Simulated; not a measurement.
# LaPb3, PBE: a self-consistent calculation at fixed positions

Program: an electronic-structure code (development build), plane waves with its own PAW datasets. The cell is a slab in vacuum. It was generated, and needn't be a real material.

## Input

Lengths are in Å, energies in eV and positions fractional. Keys for the starting density, mixing and convergence are left out.

```yaml
crystal:
  lattice:
    - [4.852213, 0.0, 0.0]
    - [-0.002265, -4.852493, 0.0]
    - [0.0, 0.0, 13.539621]
  atoms:
    - { symbol: La, position: [0.970137, 0.019075, 0.294527] }
    - { symbol: Pb, position: [0.499659, 0.007126, 0.083447] }
    - { symbol: Pb, position: [0.036657, 0.627097, 0.106435] }
    - { symbol: Pb, position: [0.459633, 0.512809, 0.277363] }
kpoints:
  mp_grid: { grid: [4, 4, 1], shift: [0.0, 0.0, 0.0] }
magnetization:
  spin_polarized: false
scf:
  occupations: { method: fermi_dirac }
  lower_state_search: "off"
hamiltonian:
  pseudopotentials: { kind: paw }
  xc: pbe
basis:
  ecutwfc: 420
```

## Result

- Free energy: -41969.0024 eV per cell, -10492.2506 eV per atom (its zero depends on the PAW datasets)
- Energy extrapolated to zero smearing: -41968.9461 eV per cell
- Valence electrons: 53
- k-points at the start of the run: 10
- Spin: not polarised

Electrons near each atom are the smooth valence density's integral over a sphere (radii in Å: La 1.40, Pb 1.40). The spheres may overlap, only waves up to 11 Å⁻¹ are summed, and the values aren't ionic charges.

| Atom | Electrons |
|---|---|
| La 1 | 8.17 |
| Pb 2 | 11.96 |
| Pb 3 | 12.06 |
| Pb 4 | 12.07 |

Long-wave Fourier components of the smooth valence density, as its integral over the cell times exp(-iG·r), in electrons:

| h k l | d, Å | Re | Im |
|---|---|---|---|
| 0 0 1 | 13.540 | 17.2 | -38.4 |
| 0 0 2 | 6.770 | -10.1 | -13.7 |
| 0 1 0 | 4.853 | -0.66 | 7.23 |
| 1 0 0 | 4.852 | -3.82 | -3.90 |
| 0 1 1 | 4.568 | 7.76 | 8.64 |
| 0 1 -1 | 4.568 | -1.14 | 2.33 |
| 1 0 1 | 4.568 | -3.82 | 0.81 |
| 1 0 -1 | 4.568 | 1.91 | -4.31 |
| 0 0 3 | 4.513 | 5.73 | -5.96 |
| 0 1 2 | 3.944 | 13.4 | -0.86 |
| 0 1 -2 | 3.944 | 0.75 | 3.25 |
| 1 0 2 | 3.944 | -0.64 | -0.21 |
| 1 0 -2 | 3.944 | 3.06 | 1.79 |
| 1 -1 0 | 3.432 | -3.06 | -0.73 |

This state isn't known to be the ground state.
